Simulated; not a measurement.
# CaLa2Sb2, a composed functional: a self-consistent calculation at fixed positions

Program: an electronic-structure code (development build), plane waves with its own PAW datasets. The cell is a known structure type with other elements put in, at an estimated volume, with no exact symmetry. It was generated, and needn't be a real material.

## Input

Lengths are in Å, energies in eV and positions fractional. Keys for the starting density, mixing and convergence are left out.

```yaml
crystal:
  lattice:
    - [4.94417311, 0.05809338, 0.02252081]
    - [-2.4217767, 4.28119623, 0.03946384]
    - [0.03663201, 0.09527258, 8.08977901]
  atoms:
    - { symbol: Ca, position: [0.028367, 0.049529, 0.994242] }
    - { symbol: La, position: [0.351395, 0.642115, 0.611378] }
    - { symbol: La, position: [0.698788, 0.30199, 0.377751] }
    - { symbol: Sb, position: [0.35124, 0.728999, 0.187949] }
    - { symbol: Sb, position: [0.664008, 0.300202, 0.73868] }
kpoints:
  mp_grid: { grid: [4, 4, 3], shift: [0.5, 0.5, 0.5] }
magnetization:
  spin_polarized: false
scf:
  occupations: { method: gaussian, width: 0.22 }
  lower_state_search: "off"
hamiltonian:
  pseudopotentials: { kind: paw }
  xc: { exchange: rpw86, correlation: lda }
basis:
  ecutwfc: 420
```

## Result

- Free energy: -27789.5692 eV per cell, -5557.9138 eV per atom (its zero depends on the PAW datasets)
- Energy extrapolated to zero smearing: -27789.5143 eV per cell
- Valence electrons: 62
- k-points at the start of the run: 24
- Spin: not polarised

Electrons near each atom are the smooth valence density's integral over a sphere (radii in Å: Ca 1.40, La 1.40, Sb 1.40). The spheres may overlap, only waves up to 11 Å⁻¹ are summed, and the values aren't ionic charges.

| Atom | Electrons |
|---|---|
| Ca 1 | 8.39 |
| La 2 | 8.37 |
| La 3 | 8.38 |
| Sb 4 | 13.34 |
| Sb 5 | 13.46 |

Long-wave Fourier components of the smooth valence density, as its integral over the cell times exp(-iG·r), in electrons:

| h k l | d, Å | Re | Im |
|---|---|---|---|
| 0 0 1 | 8.088 | -0.66 | 0.82 |
| 1 0 0 | 4.331 | -11.6 | 0.28 |
| 0 1 0 | 4.309 | -4.32 | -2.84 |
| 1 -1 0 | 4.245 | -15.3 | 2.54 |
| 0 0 2 | 4.044 | -10.7 | -8.85 |
| 1 0 1 | 3.849 | -2.11 | -5.85 |
| 0 1 1 | 3.840 | 23.7 | 0.37 |
| 1 0 -1 | 3.788 | 18.8 | -5.15 |
| 0 1 -1 | 3.766 | -3.61 | 6.00 |
| 1 -1 -1 | 3.765 | -0.68 | 0.05 |
| 1 -1 1 | 3.753 | 17.3 | 5.08 |
| 1 0 2 | 2.985 | 2.53 | 2.00 |
| 0 1 2 | 2.984 | 20.4 | 3.59 |
| 1 -1 -2 | 2.934 | 6.07 | -0.02 |

This state isn't known to be the ground state.
